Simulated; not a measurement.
# Eu2O4, r2SCAN: a self-consistent calculation at fixed positions

Program: an electronic-structure code (development build), plane waves with its own PAW datasets. The cell is a known structure type with other elements put in, at an estimated volume. It was generated, and needn't be a real material.

## Input

Lengths are in Å, energies in eV and positions fractional. Keys for the starting density, mixing and convergence are left out.

```yaml
crystal:
  lattice:
    - [0.0, 2.832664, 2.832664]
    - [2.832664, 0.0, 2.832664]
    - [5.665328, 5.665328, 0.0]
  atoms:
    - { symbol: Eu, position: [0.0, 0.0, 0.0], spin: 7.0 }
    - { symbol: Eu, position: [0.0, 0.0, 0.5], spin: 7.0 }
    - { symbol: O, position: [0.25, 0.25, 0.125] }
    - { symbol: O, position: [0.25, 0.25, 0.625] }
    - { symbol: O, position: [0.75, 0.75, 0.375] }
    - { symbol: O, position: [0.75, 0.75, 0.875] }
kpoints:
  mp_grid: { grid: [6, 6, 3], shift: [0.0, 0.0, 0.5] }
magnetization:
  spin_polarized: true
scf:
  occupations: { method: fermi_dirac }
hamiltonian:
  pseudopotentials: { kind: paw }
  xc: r2scan
basis:
  ecutwfc: 500
```

## Result

- Free energy: -19839.1842 eV per cell, -3306.5307 eV per atom (its zero depends on the PAW datasets)
- Energy extrapolated to zero smearing: -19839.0918 eV per cell
- Valence electrons: 58
- k-points at the start of the run: 56 (the crystal's symmetry wasn't imposed)
- Spin: collinear
- Total spin moment of the cell: about 10.0 μB

Electrons near each atom are the smooth valence density's integral over a sphere (radii in Å: Eu 1.40, O 0.95). The spheres may overlap, only waves up to 11 Å⁻¹ are summed, and the values aren't ionic charges. The spin moments are the program's own, from other spheres that don't overlap.

| Atom | Electrons | Spin moment, μB |
|---|---|---|
| Eu 1 | 14.60 | 6.00 |
| Eu 2 | 14.60 | 6.00 |
| O 3 | 5.56 | -0.58 |
| O 4 | 5.56 | -0.58 |
| O 5 | 5.56 | -0.58 |
| O 6 | 5.56 | -0.58 |

Long-wave Fourier components of the smooth valence density, as its integral over the cell times exp(-iG·r), in electrons:

| h k l | d, Å | Re | Im |
|---|---|---|---|
| 0 0 2 | 3.271 | 20.6 | 0.00 |
| 0 1 0 | 3.271 | 20.6 | 0.00 |
| 1 1 2 | 3.271 | 20.6 | 0.00 |
| 1 0 0 | 3.271 | 20.6 | 0.00 |
| 0 1 2 | 2.833 | 0.78 | 0.00 |
| 1 0 2 | 2.833 | 0.78 | 0.00 |
| 1 1 0 | 2.833 | 0.78 | 0.00 |
| 1 1 4 | 2.003 | 23.7 | 0.00 |
| 1 2 2 | 2.003 | 23.7 | 0.00 |
| 1 -1 0 | 2.003 | 23.7 | 0.00 |
| 0 1 -2 | 2.003 | 23.7 | 0.00 |
| 2 1 2 | 2.003 | 23.7 | 0.00 |
| 1 0 -2 | 2.003 | 23.7 | 0.00 |
| 1 -1 2 | 1.708 | 8.68 | 0.00 |

This state isn't known to be the ground state.
